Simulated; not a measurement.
# Fe4Se4, a composed functional +U: a self-consistent calculation at fixed positions

Program: an electronic-structure code (development build), plane waves with its own PAW datasets. The cell is a known structure type with other elements put in, at an estimated volume. It was generated, and needn't be a real material.

## Input

Lengths are in Å, energies in eV and positions fractional. Keys for the starting density, mixing and convergence are left out.

```yaml
crystal:
  lattice:
    - [3.573372, 6.189256, 0.0]
    - [-1.786686, 3.094628, 0.0]
    - [0.0, 0.0, 5.977567]
  atoms:
    - { symbol: Fe, position: [0.0, 0.0, 0.0], spin: 4.0 }
    - { symbol: Fe, position: [0.5, 0.0, 0.0], spin: 4.0 }
    - { symbol: Fe, position: [0.0, 0.0, 0.5], spin: -4.0 }
    - { symbol: Fe, position: [0.5, 0.0, 0.5], spin: -4.0 }
    - { symbol: Se, position: [0.16665, 0.3334, 0.25], spin: 0.0 }
    - { symbol: Se, position: [0.66665, 0.3334, 0.25], spin: 0.0 }
    - { symbol: Se, position: [0.3333, 0.6667, 0.75], spin: 0.0 }
    - { symbol: Se, position: [0.8333, 0.6667, 0.75], spin: 0.0 }
kpoints:
  mp_grid: { grid: [3, 6, 3], shift: [0.0, 0.0, 0.0] }
magnetization:
  spin_polarized: true
scf:
  occupations: { method: fermi_dirac, width: 0.0307 }
hamiltonian:
  pseudopotentials: { kind: paw }
  xc: { exchange: r2scan, correlation: pbe }
  hubbard:
    projectors: all-electron-ortho-atomic
    sites: [{ species: Fe, l: d, u_eff: 4.98 }]
basis:
  ecutwfc: 500
```

## Result

- Free energy: -39849.6571 eV per cell, -4981.2071 eV per atom (its zero depends on the PAW datasets)
- Energy extrapolated to zero smearing: -39849.6571 eV per cell
- Valence electrons: 128
- k-points at the start of the run: 28 (the crystal's symmetry wasn't imposed)
- Spin: collinear
- Total spin moment of the cell: about 0.0 μB

Electrons near each atom are the smooth valence density's integral over a sphere (radii in Å: Fe 1.40, Se 1.40). The spheres may overlap, only waves up to 11 Å⁻¹ are summed, and the values aren't ionic charges. The spin moments are the program's own, from other spheres that don't overlap.

| Atom | Electrons | Spin moment, μB |
|---|---|---|
| Fe 1 | 15.35 | 3.54 |
| Fe 2 | 15.35 | 3.54 |
| Fe 3 | 15.36 | -3.54 |
| Fe 4 | 15.35 | -3.54 |
| Se 5 | 15.49 | -0.01 |
| Se 6 | 15.49 | 0.01 |
| Se 7 | 15.49 | 0.01 |
| Se 8 | 15.49 | -0.01 |

Long-wave Fourier components of the smooth valence density, as its integral over the cell times exp(-iG·r), in electrons:

| h k l | d, Å | Re | Im |
|---|---|---|---|
| 0 1 0 | 3.095 | 23.7 | 0.01 |
| 2 0 0 | 3.095 | 23.6 | -0.01 |
| 2 1 0 | 3.095 | 23.7 | 0.00 |
| 1 1 1 | 3.067 | 0.16 | 0.00 |
| 1 1 -1 | 3.067 | -0.16 | 0.00 |
| 0 0 2 | 2.989 | 1.45 | 0.00 |
| 0 1 1 | 2.748 | -35.7 | 0.01 |
| 0 1 -1 | 2.748 | 35.8 | -0.01 |
| 2 0 1 | 2.748 | -35.7 | -0.01 |
| 2 0 -1 | 2.748 | 35.7 | 0.01 |
| 2 1 1 | 2.748 | 35.7 | 0.00 |
| 2 1 -1 | 2.748 | -35.8 | 0.00 |
| 1 0 2 | 2.691 | -0.06 | 0.00 |
| 1 0 -2 | 2.691 | 0.07 | 0.00 |

This state isn't known to be the ground state.
